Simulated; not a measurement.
# Hg2La2, a composed functional: a self-consistent calculation at fixed positions

Program: an electronic-structure code (development build), plane waves with its own PAW datasets. The cell is disordered. It was generated, and needn't be a real material.

## Input

Lengths are in Å, energies in eV and positions fractional. Keys for the starting density, mixing and convergence are left out.

```yaml
crystal:
  lattice:
    - [5.694492, 0.186849, 0.274306]
    - [0.442459, 4.598315, 0.478937]
    - [1.137588, 1.160051, 4.684111]
  atoms:
    - { symbol: Hg, position: [0.522189, 0.668719, 0.529547] }
    - { symbol: Hg, position: [0.736418, 0.154198, 0.494015] }
    - { symbol: La, position: [0.95274, 0.527927, 0.778784] }
    - { symbol: La, position: [0.285031, 0.886351, 0.044775] }
kpoints:
  mp_grid: { grid: [4, 4, 4], shift: [0.0, 0.5, 0.0] }
magnetization:
  spin_polarized: false
scf:
  occupations: { method: gaussian, width: 0.0859 }
  lower_state_search: "off"
hamiltonian:
  pseudopotentials: { kind: paw }
  xc: { exchange: { rpbe: 0.44, slater: 0.56 }, correlation: pbe }
basis:
  ecutwfc: 420
```

## Result

- Free energy: -39449.1325 eV per cell, -9862.2831 eV per atom (its zero depends on the PAW datasets)
- Energy extrapolated to zero smearing: -39449.1271 eV per cell
- Valence electrons: 62
- k-points at the start of the run: 32
- Spin: not polarised

Electrons near each atom are the smooth valence density's integral over a sphere (radii in Å: Hg 1.40, La 1.40). The spheres may overlap, only waves up to 11 Å⁻¹ are summed, and the values aren't ionic charges.

| Atom | Electrons |
|---|---|
| Hg 1 | 18.91 |
| Hg 2 | 18.81 |
| La 3 | 8.30 |
| La 4 | 8.27 |

Long-wave Fourier components of the smooth valence density, as its integral over the cell times exp(-iG·r), in electrons:

| h k l | d, Å | Re | Im |
|---|---|---|---|
| 1 0 0 | 5.469 | -12.7 | 14.2 |
| 0 0 1 | 4.490 | -24.2 | 7.07 |
| 0 1 0 | 4.346 | -0.23 | 6.08 |
| 1 0 1 | 4.005 | 12.6 | -19.1 |
| 0 1 1 | 3.814 | -1.06 | -5.05 |
| 1 1 1 | 3.572 | -12.5 | -5.55 |
| 1 1 0 | 3.466 | 13.2 | -9.10 |
| 1 -1 0 | 3.342 | -11.5 | 12.6 |
| 1 0 -1 | 3.105 | 15.5 | -20.0 |
| 1 -1 -1 | 2.817 | 0.46 | -16.6 |
| 2 0 0 | 2.734 | -0.61 | -1.65 |
| 0 1 -1 | 2.708 | 3.01 | 6.88 |
| 2 0 1 | 2.654 | -2.63 | 12.1 |
| 1 -1 1 | 2.563 | -0.38 | -15.9 |

This state isn't known to be the ground state.
